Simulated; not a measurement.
# NOC2H7, PBE: a self-consistent calculation at fixed positions

Program: an electronic-structure code (development build), plane waves with its own PAW datasets. The system is an isolated atom, molecule or cluster in a periodic box.

## Input

Lengths are in Å, energies in eV and positions fractional. Keys for the starting density, mixing and convergence are left out.

```yaml
crystal:
  lattice:
    - [13.795429, 0.0, 0.0]
    - [0.0, 11.81961, 0.0]
    - [0.0, 0.0, 11.363714]
  atoms:
    - { symbol: "N", position: [0.534864483, 0.433113449, 0.489770953] }
    - { symbol: O, position: [0.63145899, 0.449082871, 0.468045624] }
    - { symbol: C, position: [0.487658152, 0.542203392, 0.496083745] }
    - { symbol: C, position: [0.383162609, 0.524771766, 0.530083322] }
    - { symbol: H, position: [0.533787272, 0.396804075, 0.569364434] }
    - { symbol: H, position: [0.660027282, 0.479465869, 0.538443912] }
    - { symbol: H, position: [0.499637514, 0.582531756, 0.412723274] }
    - { symbol: H, position: [0.521315974, 0.595357814, 0.563057884] }
    - { symbol: H, position: [0.377357354, 0.46101663, 0.587276726] }
    - { symbol: H, position: [0.339972718, 0.509600113, 0.448893161] }
    - { symbol: H, position: [0.356838516, 0.603195925, 0.558446462] }
kpoints:
  mp_grid: { grid: [1, 1, 1], shift: [0.0, 0.0, 0.0] }
magnetization:
  spin_polarized: false
scf:
  occupations: { method: fixed }
  lower_state_search: "off"
hamiltonian:
  pseudopotentials: { kind: paw }
  xc: pbe
basis:
  ecutwfc: 420
```

## Result

- Free energy: -1563.2714 eV per cell, -142.1156 eV per atom (its zero depends on the PAW datasets)
- Valence electrons: 26
- k-points at the start of the run: 1
- Spin: not polarised

Electrons near each atom are the smooth valence density's integral over a sphere (radii in Å: N 1.02, O 0.95, C 1.06, H 0.66). The spheres may overlap, only waves up to 11 Å⁻¹ are summed, and the values aren't ionic charges.

| Atom | Electrons |
|---|---|
| N 1 | 5.65 |
| O 2 | 6.01 |
| C 3 | 4.83 |
| C 4 | 4.80 |
| H 5 | 1.02 |
| H 6 | 1.08 |
| H 7 | 0.91 |
| H 8 | 0.90 |
| H 9 | 1.00 |
| H 10 | 0.85 |
| H 11 | 0.93 |

Long-wave Fourier components of the smooth valence density, as its integral over the cell times exp(-iG·r), in electrons:

| h k l | d, Å | Re | Im |
|---|---|---|---|
| 1 0 0 | 13.795 | -20.8 | 1.42 |
| 0 1 0 | 11.820 | -23.6 | -1.60 |
| 0 0 1 | 11.364 | -24.4 | -0.05 |
| 1 1 0 | 8.976 | 21.6 | -0.04 |
| 1 -1 0 | 8.976 | 16.1 | -2.41 |
| 1 0 1 | 8.771 | 21.1 | -1.46 |
| 1 0 -1 | 8.771 | 18.0 | -1.54 |
| 0 1 1 | 8.192 | 21.7 | 1.69 |
| 0 1 -1 | 8.192 | 22.6 | 1.51 |
| 1 1 1 | 7.044 | -21.5 | -0.10 |
| 1 1 -1 | 7.044 | -19.2 | 0.31 |
| 1 -1 1 | 7.044 | -16.8 | 2.57 |
| 1 -1 -1 | 7.044 | -13.4 | 2.43 |
| 2 0 0 | 6.898 | 9.31 | -2.24 |

This state isn't known to be the ground state.
